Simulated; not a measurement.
# EuF3Rb, r2SCAN +U with spin-orbit coupling: a self-consistent calculation at fixed positions

Program: an electronic-structure code (development build), plane waves with its own PAW datasets. The cell is a known structure type with other elements put in, at an estimated volume, with no exact symmetry. It was generated, and needn't be a real material.

## Input

Lengths are in Å, energies in eV and positions fractional. Keys for the starting density, mixing and convergence are left out.

```yaml
crystal:
  lattice:
    - [5.03824413, 0.0, 0.0]
    - [0.0, 5.03824413, 0.0]
    - [0.0, 0.0, 5.03824413]
  atoms:
    - { symbol: Eu, position: [0.998901507, 0.002125423, 0.987210907] }
    - { symbol: F, position: [0.506957289, 0.004985566, 0.000638316] }
    - { symbol: F, position: [0.000503341, 0.503941977, 0.004738276] }
    - { symbol: F, position: [0.996747022, 0.994905899, 0.495200357] }
    - { symbol: Rb, position: [0.500093876, 0.496324876, 0.493122977] }
kpoints:
  mp_grid: { grid: [4, 4, 4], shift: [0.5, 0.5, 0.5] }
magnetization:
  noncollinear: true
  spin_orbit: true
scf:
  occupations: { method: fermi_dirac }
hamiltonian:
  pseudopotentials: { kind: paw_fr }
  xc: r2scan
  hubbard:
    projectors: all-electron-ortho-atomic
    sites: [{ species: Eu, l: f, u_eff: 2.71 }]
basis:
  ecutwfc: 500
```

## Result

- Free energy: -14465.4983 eV per cell, -2893.0997 eV per atom (its zero depends on the PAW datasets)
- Energy extrapolated to zero smearing: -14465.4303 eV per cell
- Valence electrons: 47
- k-points at the start of the run: 32
- Spin: spinor wavefunctions, with every site's spin moment under 0.01 μB

Electrons near each atom are the smooth valence density's integral over a sphere (radii in Å: Eu 1.40, F 0.96, Rb 1.40). The spheres may overlap, only waves up to 11 Å⁻¹ are summed, and the values aren't ionic charges.

| Atom | Electrons |
|---|---|
| Eu 1 | 14.64 |
| F 2 | 6.69 |
| F 3 | 6.69 |
| F 4 | 6.69 |
| Rb 5 | 7.42 |

Eigenvalues of the Hubbard occupation matrices (spin and orbital together):

- Eu 1 4f: 0.00 0.00 0.01 0.01 0.01 0.01 0.37 0.37 1.00 1.00 1.00 1.00 1.00 1.00

Long-wave Fourier components of the smooth valence density, as its integral over the cell times exp(-iG·r), in electrons:

| h k l | d, Å | Re | Im |
|---|---|---|---|
| 0 0 1 | 5.038 | 13.4 | 0.35 |
| 0 1 0 | 5.038 | 13.4 | -0.16 |
| 1 0 0 | 5.038 | 13.4 | 0.50 |
| 0 1 1 | 3.563 | 10.0 | 0.82 |
| 0 1 -1 | 3.563 | 9.99 | -1.35 |
| 1 0 1 | 3.563 | 10.0 | 0.96 |
| 1 0 -1 | 3.563 | 10.0 | -0.57 |
| 1 1 0 | 3.563 | 10.1 | 0.98 |
| 1 -1 0 | 3.563 | 10.0 | -0.02 |
| 1 1 1 | 2.909 | -10.9 | 0.74 |
| 1 1 -1 | 2.909 | -10.9 | -0.49 |
| 1 -1 1 | 2.909 | -11.0 | 0.91 |
| 1 -1 -1 | 2.909 | -10.9 | -0.32 |
| 0 0 2 | 2.519 | 26.3 | 1.57 |

A later search on this cell and these settings reached a state 1615 meV per atom lower, so the state above isn't the ground state.
